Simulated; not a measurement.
# As4, PBE: a self-consistent calculation at fixed positions

Program: an electronic-structure code (development build), plane waves with its own PAW datasets. The cell is strained, with displaced atoms. It was generated, and needn't be a real material.

## Input

Lengths are in Å, energies in eV and positions fractional. Keys for the starting density, mixing and convergence are left out.

```yaml
crystal:
  lattice:
    - [5.694856, 3.290567, 0.06798]
    - [-1.899303, 3.29233, -0.029355]
    - [0.046018, -2.200015, 3.48514]
  atoms:
    - { symbol: As, position: [0.11428, 0.406486, 0.740562] }
    - { symbol: As, position: [0.62119, 0.763289, 0.6686] }
    - { symbol: As, position: [0.330688, 0.101625, 0.239287] }
    - { symbol: As, position: [0.870147, 0.665613, 0.324266] }
kpoints:
  mp_grid: { grid: [3, 5, 5], shift: [0.5, 0.0, 0.5] }
magnetization:
  spin_polarized: false
scf:
  occupations: { method: gaussian, width: 0.0172 }
  lower_state_search: "off"
hamiltonian:
  pseudopotentials: { kind: paw }
  xc: pbe
basis:
  ecutwfc: 420
```

## Result

- Free energy: -19423.7158 eV per cell, -4855.9290 eV per atom (its zero depends on the PAW datasets)
- Energy extrapolated to zero smearing: -19423.7157 eV per cell
- Valence electrons: 60
- k-points at the start of the run: 38
- Spin: not polarised

Electrons near each atom are the smooth valence density's integral over a sphere (radii in Å: As 1.40). The spheres may overlap, only waves up to 11 Å⁻¹ are summed, and the values aren't ionic charges.

| Atom | Electrons |
|---|---|
| As 1 | 13.95 |
| As 2 | 13.91 |
| As 3 | 13.89 |
| As 4 | 14.00 |

Long-wave Fourier components of the smooth valence density, as its integral over the cell times exp(-iG·r), in electrons:

| h k l | d, Å | Re | Im |
|---|---|---|---|
| 1 0 0 | 6.310 | 3.06 | -1.51 |
| 1 0 -1 | 3.493 | 1.48 | -7.40 |
| 0 0 1 | 3.481 | -10.2 | -0.23 |
| 0 1 -1 | 3.358 | 4.57 | 2.36 |
| 0 1 0 | 3.314 | -4.78 | 7.49 |
| 2 0 0 | 3.155 | -4.17 | -1.46 |
| 1 1 -1 | 3.142 | 5.82 | 0.53 |
| 1 -1 0 | 3.116 | 7.97 | -2.12 |
| 1 -1 1 | 2.814 | -37.3 | -1.62 |
| 1 1 0 | 2.781 | -34.4 | -6.87 |
| 2 0 -1 | 2.756 | -34.3 | -5.70 |
| 1 0 1 | 2.739 | -1.87 | -6.50 |
| 2 1 -1 | 2.469 | 1.30 | -5.06 |
| 2 -1 0 | 2.461 | -5.09 | 5.89 |

This state isn't known to be the ground state.
